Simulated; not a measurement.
# Br4Cd2S2, r2SCAN: a self-consistent calculation at fixed positions

Program: an electronic-structure code (development build), plane waves with its own PAW datasets. The cell is a stack of two films. It was generated, and needn't be a real material.

## Input

Lengths are in Å, energies in eV and positions fractional. Keys for the starting density, mixing and convergence are left out.

```yaml
crystal:
  lattice:
    - [4.057631, -0.006361, -0.018143]
    - [1.675787, -3.732409, -0.017536]
    - [-0.072255, 0.044253, 16.375143]
  atoms:
    - { symbol: Br, position: [0.597276, 0.434529, 0.217145] }
    - { symbol: Br, position: [0.332481, 0.702189, 0.495212] }
    - { symbol: Br, position: [0.844772, 0.195696, 0.335442] }
    - { symbol: Br, position: [0.08471, 0.952195, 0.057139] }
    - { symbol: Cd, position: [0.638846, 0.68546, 0.652763] }
    - { symbol: Cd, position: [0.973482, 0.010677, 0.849089] }
    - { symbol: S, position: [0.990823, 0.014734, 0.698147] }
    - { symbol: S, position: [0.311823, 0.344232, 0.899325] }
kpoints:
  mp_grid: { grid: [5, 5, 2], shift: [0.5, 0.0, 0.5] }
magnetization:
  spin_polarized: false
scf:
  occupations: { method: fermi_dirac }
  lower_state_search: "off"
hamiltonian:
  pseudopotentials: { kind: paw }
  xc: r2scan
basis:
  ecutwfc: 500
```

## Result

- Free energy: -29520.7111 eV per cell, -3690.0889 eV per atom (its zero depends on the PAW datasets)
- Energy extrapolated to zero smearing: -29520.5878 eV per cell
- Valence electrons: 80
- k-points at the start of the run: 25
- Spin: not polarised

Electrons near each atom are the smooth valence density's integral over a sphere (radii in Å: Br 1.40, Cd 1.40, S 1.32). The spheres may overlap, only waves up to 11 Å⁻¹ are summed, and the values aren't ionic charges.

| Atom | Electrons |
|---|---|
| Br 1 | 6.03 |
| Br 2 | 5.94 |
| Br 3 | 6.04 |
| Br 4 | 5.81 |
| Cd 5 | 18.66 |
| Cd 6 | 18.76 |
| S 7 | 5.40 |
| S 8 | 5.19 |

Long-wave Fourier components of the smooth valence density, as the integral over the cell of the density times exp(-iG·r), in electrons:

| h k l | d, Å | Re | Im |
|---|---|---|---|
| 0 0 1 | 16.375 | 0.52 | 26.0 |
| 0 0 2 | 8.187 | -12.6 | 1.24 |
| 0 0 3 | 5.458 | 1.88 | 10.2 |
| 0 0 4 | 4.094 | -21.2 | 2.24 |
| 0 1 0 | 3.730 | 11.1 | 9.43 |
| 1 0 0 | 3.699 | 7.81 | 11.0 |
| 0 1 -1 | 3.641 | 25.1 | -22.3 |
| 0 1 1 | 3.632 | 0.29 | -1.34 |
| 1 0 -1 | 3.613 | 21.0 | -14.0 |
| 1 0 1 | 3.603 | 9.42 | -0.55 |
| 1 1 0 | 3.422 | 22.6 | -12.0 |
| 0 1 -2 | 3.401 | -20.5 | -13.3 |
| 0 1 2 | 3.387 | 16.4 | 17.4 |
| 1 0 -2 | 3.378 | -10.6 | -32.7 |

This state isn't known to be the ground state.
